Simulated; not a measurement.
# Mo2Rh6, PBE with spin-orbit coupling: a self-consistent calculation at fixed positions

Program: an electronic-structure code (development build), plane waves with its own PAW datasets. The cell matches entry 1523677 of the Crystallography Open Database, at 1.005 times its volume per atom.

## Input

Lengths are in Å, energies in eV and positions fractional. Keys for the starting density, mixing and convergence are left out.

```yaml
crystal:
  lattice:
    - [2.732566, 4.732938, 0.0]
    - [-2.732566, 4.732938, 0.0]
    - [0.0, 0.0, 4.35728]
  atoms:
    - { symbol: Mo, position: [0.3333, 0.3334, 0.25] }
    - { symbol: Mo, position: [0.6666, 0.6667, 0.75] }
    - { symbol: Rh, position: [0.833, 0.833, 0.25] }
    - { symbol: Rh, position: [0.167, 0.666, 0.75] }
    - { symbol: Rh, position: [0.334, 0.833, 0.25] }
    - { symbol: Rh, position: [0.167, 0.167, 0.75] }
    - { symbol: Rh, position: [0.833, 0.334, 0.25] }
    - { symbol: Rh, position: [0.666, 0.167, 0.75] }
kpoints:
  mp_grid: { grid: [4, 4, 4], shift: [0.0, 0.0, 0.5] }
magnetization:
  noncollinear: true
  spin_orbit: true
scf:
  occupations: { method: fermi_dirac, width: 0.0386 }
hamiltonian:
  pseudopotentials: { kind: paw_fr }
  xc: pbe
basis:
  ecutwfc: 420
```

## Result

- Free energy: -48344.6824 eV per cell, -6043.0853 eV per atom (its zero depends on the PAW datasets)
- Energy extrapolated to zero smearing: -48344.6711 eV per cell
- Valence electrons: 130
- k-points at the start of the run: 14
- Spin: spinor wavefunctions, with every site's spin moment under 0.01 μB

Electrons near each atom are the smooth valence density's integral over a sphere (radii in Å: Mo 1.40, Rh 1.40). The spheres may overlap, only waves up to 11 Å⁻¹ are summed, and the values aren't ionic charges.

| Atom | Electrons |
|---|---|
| Mo 1 | 12.76 |
| Mo 2 | 12.76 |
| Rh 3 | 16.52 |
| Rh 4 | 16.52 |
| Rh 5 | 16.52 |
| Rh 6 | 16.52 |
| Rh 7 | 16.52 |
| Rh 8 | 16.52 |

Long-wave Fourier components of the smooth valence density, as its integral over the cell times exp(-iG·r), in electrons:

| h k l | d, Å | Re | Im |
|---|---|---|---|
| 0 1 0 | 4.733 | 2.95 | 0.00 |
| 1 0 0 | 4.733 | 2.95 | 0.00 |
| 1 1 0 | 4.733 | 2.96 | 0.00 |
| 0 1 1 | 3.206 | 5.45 | 0.00 |
| 0 1 -1 | 3.206 | -5.45 | 0.00 |
| 1 0 1 | 3.206 | 5.45 | 0.00 |
| 1 0 -1 | 3.206 | -5.45 | 0.00 |
| 1 1 1 | 3.206 | -5.44 | 0.00 |
| 1 1 -1 | 3.206 | 5.44 | 0.00 |
| 1 -1 0 | 2.733 | -5.80 | 0.01 |
| 1 2 0 | 2.733 | -5.80 | 0.00 |
| 2 1 0 | 2.733 | -5.80 | 0.00 |
| 0 2 0 | 2.366 | -30.7 | 0.00 |
| 2 0 0 | 2.366 | -30.7 | 0.00 |

This state isn't known to be the ground state.
